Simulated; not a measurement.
# O7Zn2V2, a composed functional: a self-consistent calculation at fixed positions

Program: an electronic-structure code (development build), plane waves with its own PAW datasets. The cell is strained, with displaced atoms. It was generated, and needn't be a real material.

## Input

Lengths are in Å, energies in eV and positions fractional. Keys for the starting density, mixing and convergence are left out.

```yaml
crystal:
  lattice:
    - [3.60672901, 4.3163504, 0.01842021]
    - [3.53649872, -4.25866094, -0.02700956]
    - [1.63176685, -0.01259432, -4.89279277]
  atoms:
    - { symbol: O, position: [0.40967617, 0.40756076, 0.79530816] }
    - { symbol: O, position: [0.58847665, 0.58959524, 0.20676727] }
    - { symbol: O, position: [0.36728043, 0.06516077, 0.2893637] }
    - { symbol: O, position: [0.9372729, 0.63245769, 0.70863776] }
    - { symbol: O, position: [0.6348952, 0.93390167, 0.70643408] }
    - { symbol: O, position: [0.06598159, 0.36758954, 0.29128833] }
    - { symbol: Zn, position: [0.31601539, 0.68544174, 0.503269] }
    - { symbol: Zn, position: [0.68316971, 0.31948819, 0.49635549] }
    - { symbol: V, position: [0.21892906, 0.21969448, 0.09573317] }
    - { symbol: V, position: [0.78258114, 0.78216351, 0.90060013] }
    - { symbol: O, position: [0.99939085, 0.99611733, 0.00157356] }
kpoints:
  mp_grid: { grid: [4, 4, 4], shift: [0.0, 0.5, 0.5] }
magnetization:
  spin_polarized: false
scf:
  occupations: { method: fermi_dirac }
  lower_state_search: "off"
hamiltonian:
  pseudopotentials: { kind: paw }
  xc: { exchange: { rpw86: 0.82, slater: 0.18 }, correlation: pbe }
basis:
  ecutwfc: 420
```

## Result

- Free energy: -16465.6055 eV per cell, -1496.8732 eV per atom (its zero depends on the PAW datasets)
- Energy extrapolated to zero smearing: -16465.6055 eV per cell
- Valence electrons: 92
- k-points at the start of the run: 32
- Spin: not polarised

Electrons near each atom are the smooth valence density's integral over a sphere (radii in Å: O 0.95, Zn 1.40, V 1.40). The spheres may overlap, only waves up to 11 Å⁻¹ are summed, and the values aren't ionic charges.

| Atom | Electrons |
|---|---|
| O 1 | 5.72 |
| O 2 | 5.70 |
| O 3 | 5.75 |
| O 4 | 5.74 |
| O 5 | 5.76 |
| O 6 | 5.74 |
| Zn 7 | 11.06 |
| Zn 8 | 11.06 |
| V 9 | 15.10 |
| V 10 | 15.08 |
| O 11 | 5.74 |

Long-wave Fourier components of the smooth valence density, as the integral over the cell of the density times exp(-iG·r), in electrons:

| h k l | d, Å | Re | Im |
|---|---|---|---|
| 1 0 0 | 5.364 | -5.11 | -0.13 |
| 0 1 0 | 5.267 | -5.31 | 0.19 |
| 0 0 1 | 4.891 | -0.19 | 0.04 |
| 1 -1 0 | 4.287 | 16.0 | -0.29 |
| 1 0 1 | 4.156 | -3.72 | -0.02 |
| 0 1 1 | 4.146 | -4.38 | -0.17 |
| 1 1 0 | 3.386 | -7.24 | 0.27 |
| 1 1 1 | 3.321 | -40.1 | 0.23 |
| 1 -1 -1 | 3.241 | 34.5 | -0.12 |
| 1 0 -1 | 3.240 | 26.5 | -0.40 |
| 1 -1 1 | 3.207 | 33.9 | 0.10 |
| 0 1 -1 | 3.202 | 27.0 | -0.30 |
| 2 0 0 | 2.682 | -11.9 | 0.05 |
| 2 -1 0 | 2.651 | 11.5 | 0.26 |

This state isn't known to be the ground state.
